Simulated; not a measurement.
# SeCa, r2SCAN: a self-consistent calculation at fixed positions

Program: an electronic-structure code (development build), plane waves with its own PAW datasets. The cell is a known structure type with other elements put in, at an estimated volume, with no exact symmetry. It was generated, and needn't be a real material.

## Input

Lengths are in Å, energies in eV and positions fractional. Keys for the starting density, mixing and convergence are left out.

```yaml
crystal:
  lattice:
    - [-0.04835, 2.81312717, 2.9336366]
    - [2.69804665, 0.0007647, 2.88452189]
    - [2.80022095, 2.86618775, -0.10140959]
  atoms:
    - { symbol: Se, position: [0.019431, 0.950172, 0.006039] }
    - { symbol: Ca, position: [0.504733, 0.459521, 0.532873] }
kpoints:
  mp_grid: { grid: [5, 6, 5], shift: [0.5, 0.0, 0.0] }
magnetization:
  spin_polarized: false
scf:
  occupations: { method: cold, width: 0.0288 }
  lower_state_search: "off"
hamiltonian:
  pseudopotentials: { kind: paw }
  xc: r2scan
basis:
  ecutwfc: 500
```

## Result

- Free energy: -7304.2201 eV per cell, -3652.1101 eV per atom (its zero depends on the PAW datasets)
- Energy extrapolated to zero smearing: -7304.2201 eV per cell
- Valence electrons: 26
- k-points at the start of the run: 76
- Spin: not polarised

Electrons near each atom are the smooth valence density's integral over a sphere (radii in Å: Se 1.40, Ca 1.40). The spheres may overlap, only waves up to 11 Å⁻¹ are summed, and the values aren't ionic charges.

| Atom | Electrons |
|---|---|
| Se 1 | 15.26 |
| Ca 2 | 8.53 |

Long-wave Fourier components of the smooth valence density, as its integral over the cell times exp(-iG·r), in electrons:

| h k l | d, Å | Re | Im |
|---|---|---|---|
| 0 0 1 | 3.394 | 5.83 | 0.82 |
| 1 0 0 | 3.311 | 5.54 | -1.25 |
| 1 1 1 | 3.240 | 5.43 | 1.66 |
| 0 1 0 | 3.235 | 5.19 | 2.05 |
| 1 1 0 | 2.956 | 16.1 | 3.31 |
| 1 0 1 | 2.839 | 15.6 | -2.93 |
| 0 1 1 | 2.770 | 15.2 | 3.08 |
| 1 0 -1 | 2.076 | 11.7 | -0.02 |
| 0 1 -1 | 2.065 | 10.9 | 4.42 |
| 2 1 1 | 2.030 | 11.5 | 0.20 |
| 1 1 2 | 2.001 | 11.2 | 0.23 |
| 1 2 1 | 1.971 | 10.2 | 4.37 |
| 1 -1 0 | 1.964 | 10.2 | -4.17 |
| 1 1 -1 | 1.804 | 3.97 | 0.29 |

This state isn't known to be the ground state.
